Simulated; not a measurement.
# Fe4C4O12, PBE +U: a self-consistent calculation at fixed positions

Program: an electronic-structure code (development build), plane waves with its own PAW datasets. The cell matches entry 9014204 of the Crystallography Open Database, at 1.010 times its volume per atom.

## Input

Lengths are in Å, energies in eV and positions fractional. Keys for the starting density, mixing and convergence are left out.

```yaml
crystal:
  lattice:
    - [2.1864402, 1.26234561, 4.22103368]
    - [-2.1864402, 1.26234561, 4.22103368]
    - [0.0, -5.04936239, 8.44206737]
  atoms:
    - { symbol: Fe, position: [0.0, 0.0, 0.0] }
    - { symbol: Fe, position: [0.0, 0.0, 0.5] }
    - { symbol: Fe, position: [0.5, 0.5, 0.25] }
    - { symbol: Fe, position: [0.5, 0.5, 0.75] }
    - { symbol: C, position: [0.25, 0.25, 0.125] }
    - { symbol: C, position: [0.25, 0.25, 0.625] }
    - { symbol: C, position: [0.75, 0.75, 0.375] }
    - { symbol: C, position: [0.75, 0.75, 0.875] }
    - { symbol: O, position: [0.5401, 0.9599, 0.125] }
    - { symbol: O, position: [0.5401, 0.9599, 0.625] }
    - { symbol: O, position: [0.25, 0.5401, 0.47995] }
    - { symbol: O, position: [0.25, 0.5401, 0.97995] }
    - { symbol: O, position: [0.9599, 0.25, 0.27005] }
    - { symbol: O, position: [0.9599, 0.25, 0.77005] }
    - { symbol: O, position: [0.4599, 0.0401, 0.375] }
    - { symbol: O, position: [0.4599, 0.0401, 0.875] }
    - { symbol: O, position: [0.75, 0.4599, 0.02005] }
    - { symbol: O, position: [0.75, 0.4599, 0.52005] }
    - { symbol: O, position: [0.0401, 0.75, 0.22995] }
    - { symbol: O, position: [0.0401, 0.75, 0.72995] }
kpoints:
  mp_grid: { grid: [5, 5, 3], shift: [0.5, 0.5, 0.0] }
magnetization:
  spin_polarized: true
scf:
  occupations: { method: fermi_dirac, width: 0.0374 }
hamiltonian:
  pseudopotentials: { kind: paw }
  xc: pbe
  hubbard:
    projectors: all-electron-ortho-atomic
    sites: [{ species: Fe, l: d, u_eff: 5.05 }]
basis:
  ecutwfc: 420
```

## Result

- Free energy: -25713.6788 eV per cell, -1285.6839 eV per atom (its zero depends on the PAW datasets)
- Energy extrapolated to zero smearing: -25713.6788 eV per cell
- Valence electrons: 152
- k-points at the start of the run: 24
- Spin: collinear, with every site's spin moment under 0.01 μB

Electrons near each atom are the smooth valence density's integral over a sphere (radii in Å: Fe 1.40, C 1.06, O 0.95). The spheres may overlap, only waves up to 11 Å⁻¹ are summed, and the values aren't ionic charges.

| Atom | Electrons |
|---|---|
| Fe 1 | 17.39 |
| Fe 2 | 17.39 |
| Fe 3 | 17.39 |
| Fe 4 | 17.39 |
| C 5 | 6.22 |
| C 6 | 6.22 |
| C 7 | 6.22 |
| C 8 | 6.22 |
| O 9 | 6.14 |
| O 10 | 6.14 |
| O 11 | 6.14 |
| O 12 | 6.14 |
| O 13 | 6.14 |
| O 14 | 6.14 |
| O 15 | 6.14 |
| O 16 | 6.14 |
| O 17 | 6.14 |
| O 18 | 6.14 |
| O 19 | 6.14 |
| O 20 | 6.14 |

Long-wave Fourier components of the smooth valence density, as its integral over the cell times exp(-iG·r), in electrons:

| h k l | d, Å | Re | Im |
|---|---|---|---|
| 1 1 0 | 3.250 | 29.6 | 0.00 |
| 0 1 2 | 3.250 | 29.6 | 0.00 |
| 1 0 2 | 3.250 | 29.6 | 0.00 |
| 1 2 2 | 2.429 | 53.7 | 0.00 |
| 2 1 2 | 2.429 | 53.7 | 0.00 |
| 1 1 4 | 2.429 | 53.7 | 0.00 |
| 0 1 -2 | 2.186 | 23.2 | 0.00 |
| 1 0 -2 | 2.186 | 23.2 | 0.00 |
| 1 -1 0 | 2.186 | 23.2 | 0.00 |
| 2 2 4 | 2.111 | -8.60 | 0.00 |
| 1 2 0 | 1.941 | -28.3 | 0.00 |
| 2 1 0 | 1.941 | 28.3 | 0.00 |
| 0 2 2 | 1.941 | 28.3 | 0.00 |
| 2 0 2 | 1.941 | -28.3 | 0.00 |

This state isn't known to be the ground state.
